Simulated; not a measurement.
# Pt4Sb2Sr4, r2SCAN: a self-consistent calculation at fixed positions

Program: an electronic-structure code (development build), plane waves with its own PAW datasets. The cell is a known structure type with other elements put in, at an estimated volume. It was generated, and needn't be a real material.

## Input

Lengths are in Å, energies in eV and positions fractional. Keys for the starting density, mixing and convergence are left out.

```yaml
crystal:
  lattice:
    - [5.106026, 2.978681, 0.0]
    - [5.106026, -2.978681, 0.0]
    - [1.881452, 0.0, -8.040569]
  atoms:
    - { symbol: Pt, position: [0.27382, 0.99836, 0.99744] }
    - { symbol: Pt, position: [0.00164, 0.72618, 0.50256] }
    - { symbol: Pt, position: [0.72618, 0.00164, 0.00256] }
    - { symbol: Pt, position: [0.99836, 0.27382, 0.49744] }
    - { symbol: Sb, position: [0.1312, 0.8688, 0.75] }
    - { symbol: Sb, position: [0.8688, 0.1312, 0.25] }
    - { symbol: Sr, position: [0.49302, 0.21062, 0.64778] }
    - { symbol: Sr, position: [0.78938, 0.50698, 0.85222] }
    - { symbol: Sr, position: [0.50698, 0.78938, 0.35222] }
    - { symbol: Sr, position: [0.21062, 0.49302, 0.14778] }
kpoints:
  mp_grid: { grid: [4, 4, 3], shift: [0.0, 0.0, 0.0] }
magnetization:
  spin_polarized: false
scf:
  occupations: { method: fermi_dirac }
  lower_state_search: "off"
hamiltonian:
  pseudopotentials: { kind: paw }
  xc: r2scan
basis:
  ecutwfc: 500
```

## Result

- Free energy: -77375.8582 eV per cell, -7737.5858 eV per atom (its zero depends on the PAW datasets)
- Energy extrapolated to zero smearing: -77375.7745 eV per cell
- Valence electrons: 142
- k-points at the start of the run: 17
- Spin: not polarised

Electrons near each atom are the smooth valence density's integral over a sphere (radii in Å: Pt 1.40, Sb 1.40, Sr 1.40). The spheres may overlap, only waves up to 11 Å⁻¹ are summed, and the values aren't ionic charges.

| Atom | Electrons |
|---|---|
| Pt 1 | 17.07 |
| Pt 2 | 17.07 |
| Pt 3 | 17.07 |
| Pt 4 | 17.07 |
| Sb 5 | 13.25 |
| Sb 6 | 13.25 |
| Sr 7 | 8.08 |
| Sr 8 | 8.08 |
| Sr 9 | 8.08 |
| Sr 10 | 8.08 |

Long-wave Fourier components of the smooth valence density, as its integral over the cell times exp(-iG·r), in electrons:

| h k l | d, Å | Re | Im |
|---|---|---|---|
| 1 0 0 | 5.110 | 31.3 | 0.00 |
| 0 1 0 | 5.110 | 31.3 | 0.00 |
| 1 1 0 | 4.972 | 7.50 | 0.00 |
| 1 0 1 | 4.561 | -15.6 | 0.00 |
| 0 1 1 | 4.561 | 15.6 | 0.00 |
| 0 1 -1 | 4.101 | 29.7 | 0.00 |
| 1 0 -1 | 4.101 | -29.7 | 0.00 |
| 0 0 2 | 4.020 | 25.3 | 0.00 |
| 1 1 2 | 3.546 | -3.48 | 0.00 |
| 1 0 2 | 3.357 | -0.05 | 0.00 |
| 0 1 2 | 3.357 | -0.05 | 0.00 |
| 0 1 -2 | 2.994 | 16.8 | 0.00 |
| 1 0 -2 | 2.994 | 16.8 | 0.00 |
| 1 -1 0 | 2.979 | -12.2 | 0.00 |

This state isn't known to be the ground state.
